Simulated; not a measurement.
# Be2Te2, PBE: a self-consistent calculation at fixed positions

Program: an electronic-structure code (development build), plane waves with its own PAW datasets. The cell is strained, with displaced atoms. It was generated, and needn't be a real material.

## Input

Lengths are in Å, energies in eV and positions fractional. Keys for the starting density, mixing and convergence are left out.

```yaml
crystal:
  lattice:
    - [-2.889741, -0.000542, 2.913114]
    - [2.731727, 0.074237, 2.7551]
    - [0.074779, 5.550924, 0.073694]
  atoms:
    - { symbol: Be, position: [0.997737, 0.002197, 0.999016] }
    - { symbol: Be, position: [0.491249, 0.506681, 0.501544] }
    - { symbol: Te, position: [0.001116, 0.486525, 0.247732] }
    - { symbol: Te, position: [0.511154, 0.012895, 0.741893] }
kpoints:
  mp_grid: { grid: [5, 5, 3], shift: [0.5, 0.0, 0.5] }
magnetization:
  spin_polarized: false
scf:
  occupations: { method: fermi_dirac }
  lower_state_search: "off"
hamiltonian:
  pseudopotentials: { kind: paw }
  xc: pbe
basis:
  ecutwfc: 420
```

## Result

- Free energy: -14146.7286 eV per cell, -3536.6821 eV per atom (its zero depends on the PAW datasets)
- Energy extrapolated to zero smearing: -14146.7286 eV per cell
- Valence electrons: 36
- k-points at the start of the run: 38
- Spin: not polarised

Electrons near each atom are the smooth valence density's integral over a sphere (radii in Å: Be 1.31, Te 1.40). The spheres may overlap, only waves up to 11 Å⁻¹ are summed, and the values aren't ionic charges.

| Atom | Electrons |
|---|---|
| Be 1 | 1.94 |
| Be 2 | 1.99 |
| Te 3 | 14.30 |
| Te 4 | 14.31 |

Long-wave Fourier components of the smooth valence density, as its integral over the cell times exp(-iG·r), in electrons:

| h k l | d, Å | Re | Im |
|---|---|---|---|
| 0 0 1 | 5.548 | -0.49 | 0.00 |
| 1 0 0 | 4.103 | 0.03 | 0.70 |
| 0 1 0 | 3.878 | 0.00 | -1.85 |
| 1 0 -1 | 3.300 | 2.87 | 20.4 |
| 1 0 1 | 3.298 | 1.30 | -20.3 |
| 0 1 1 | 3.237 | 0.67 | 20.0 |
| 0 1 -1 | 3.123 | 0.65 | -19.4 |
| 1 1 0 | 2.830 | -16.8 | 0.68 |
| 1 -1 0 | 2.807 | -16.8 | 0.75 |
| 0 0 2 | 2.774 | -16.6 | -1.19 |
| 1 1 1 | 2.549 | -1.55 | 0.00 |
| 1 -1 -1 | 2.533 | -0.53 | 0.03 |
| 1 1 -1 | 2.493 | 2.07 | -0.16 |
| 1 -1 1 | 2.477 | 1.08 | 0.00 |

This state isn't known to be the ground state.
